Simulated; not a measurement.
# KF, a composed functional: a self-consistent calculation at fixed positions

Program: an electronic-structure code (development build), plane waves with its own PAW datasets. The cell is a known structure type with other elements put in, then strained and with its atoms displaced. It was generated, and needn't be a real material.

## Input

Lengths are in Å, energies in eV and positions fractional. Keys for the starting density, mixing and convergence are left out.

```yaml
crystal:
  lattice:
    - [0.005085, 2.918174, 2.93999]
    - [2.770039, 0.097269, 2.847806]
    - [2.833976, 2.889927, 0.033332]
  atoms:
    - { symbol: K, position: [0.006166, 0.013625, 0.987809] }
    - { symbol: F, position: [0.512399, 0.496145, 0.497852] }
kpoints:
  mp_grid: { grid: [3, 4, 4], shift: [0, 0, 0] }
magnetization:
  spin_polarized: false
scf:
  occupations: { method: gaussian, width: 0.0416 }
hamiltonian:
  pseudopotentials: { kind: paw }
  xc:
    exchange: pbe
    correlation: pbe
    exx: { coeff: 0.241, omega: 0.225 }
basis:
  ecutwfc: 420
```

## Result

The hybrid ran on the mesh above. Its free energy and density were then corrected to a 5×6×6 mesh, by adding the change that a PBE run showed between the two meshes.

- Free energy: -2349.3564 eV per cell, -1174.6782 eV per atom (its zero depends on the PAW datasets)
- Valence electrons: 16
- k-points at the start of the run: 26
- Spin: not polarised

Electrons near each atom are the smooth valence density's integral over a sphere (radii in Å: K 1.40, F 0.96). The spheres may overlap, only waves up to 11 Å⁻¹ are summed, and the values aren't ionic charges.

| Atom | Electrons |
|---|---|
| K 1 | 7.81 |
| F 2 | 6.70 |

Long-wave Fourier components of the smooth valence density, as its integral over the cell times exp(-iG·r), in electrons:

| h k l | d, Å | Re | Im |
|---|---|---|---|
| 1 1 1 | 3.334 | -0.41 | -0.03 |
| 1 0 0 | 3.325 | -0.39 | 0.25 |
| 0 0 1 | 3.285 | -0.43 | 0.34 |
| 0 1 0 | 3.186 | -0.47 | -0.60 |
| 1 1 0 | 2.875 | 10.3 | -0.90 |
| 1 0 1 | 2.853 | 10.3 | -0.17 |
| 0 1 1 | 2.798 | 10.1 | 0.16 |
| 2 1 1 | 2.071 | 7.23 | -0.76 |
| 1 0 -1 | 2.027 | 7.01 | -0.72 |
| 1 1 2 | 2.023 | 7.03 | -0.02 |
| 1 2 1 | 1.984 | 6.80 | -0.45 |
| 0 1 -1 | 1.982 | 6.78 | -0.42 |
| 1 -1 0 | 1.973 | 6.75 | -0.27 |
| 2 1 0 | 1.756 | -1.14 | 0.08 |

This state isn't known to be the ground state.
